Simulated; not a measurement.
# Hf2Si2As2, a composed functional: a self-consistent calculation at fixed positions

Program: an electronic-structure code (development build), plane waves with its own PAW datasets. The cell is a known structure type with other elements put in, at an estimated volume. It was generated, and needn't be a real material.

## Input

Lengths are in Å, energies in eV and positions fractional. Keys for the starting density, mixing and convergence are left out.

```yaml
crystal:
  lattice:
    - [3.436585, 0.0, 0.0]
    - [0.0, 3.436585, 0.0]
    - [0.0, 0.0, 9.111165]
  atoms:
    - { symbol: Hf, position: [0.0, 0.5, 0.217] }
    - { symbol: Hf, position: [0.5, 0.0, 0.783] }
    - { symbol: Si, position: [0.0, 0.0, 0.0] }
    - { symbol: Si, position: [0.5, 0.5, 0.0] }
    - { symbol: As, position: [0.0, 0.5, 0.645] }
    - { symbol: As, position: [0.5, 0.0, 0.355] }
kpoints:
  mp_grid: { grid: [5, 5, 2], shift: [0.0, 0.0, 0.0] }
magnetization:
  spin_polarized: false
scf:
  occupations: { method: cold, width: 0.2716 }
  lower_state_search: "off"
hamiltonian:
  pseudopotentials: { kind: paw }
  xc:
    exchange: { pbe: { weight: 1.0, kappa: 0.684, mu: 0.1269 } }
    correlation: { pbe: { weight: 1.0, beta: 0.0629 } }
basis:
  ecutwfc: 420
```

## Result

- Free energy: -42040.2813 eV per cell, -7006.7135 eV per atom (its zero depends on the PAW datasets)
- Energy extrapolated to zero smearing: -42040.2926 eV per cell
- Valence electrons: 90
- k-points at the start of the run: 12
- Spin: not polarised

Electrons near each atom are the smooth valence density's integral over a sphere (radii in Å: Hf 1.40, Si 1.40, As 1.40). The spheres may overlap, only waves up to 11 Å⁻¹ are summed, and the values aren't ionic charges.

| Atom | Electrons |
|---|---|
| Hf 1 | 24.28 |
| Hf 2 | 24.28 |
| Si 3 | 3.98 |
| Si 4 | 3.98 |
| As 5 | 14.04 |
| As 6 | 14.04 |

Long-wave Fourier components of the smooth valence density, as its integral over the cell times exp(-iG·r), in electrons:

| h k l | d, Å | Re | Im |
|---|---|---|---|
| 0 0 1 | 9.111 | -0.29 | 0.00 |
| 0 0 2 | 4.556 | -40.7 | 0.00 |
| 0 1 1 | 3.216 | 0.00 | 18.9 |
| 0 1 -1 | 3.216 | 0.00 | -18.9 |
| 1 0 1 | 3.216 | 0.00 | -18.9 |
| 1 0 -1 | 3.216 | 0.00 | 18.9 |
| 0 0 3 | 3.037 | 0.11 | 0.00 |
| 0 1 2 | 2.744 | 0.00 | 31.5 |
| 0 1 -2 | 2.744 | 0.00 | -31.5 |
| 1 0 2 | 2.744 | 0.00 | -31.5 |
| 1 0 -2 | 2.744 | 0.00 | 31.5 |
| 1 1 0 | 2.430 | -45.6 | 0.00 |
| 1 -1 0 | 2.430 | -45.6 | 0.00 |
| 1 1 1 | 2.348 | 4.96 | 0.00 |

This state isn't known to be the ground state.
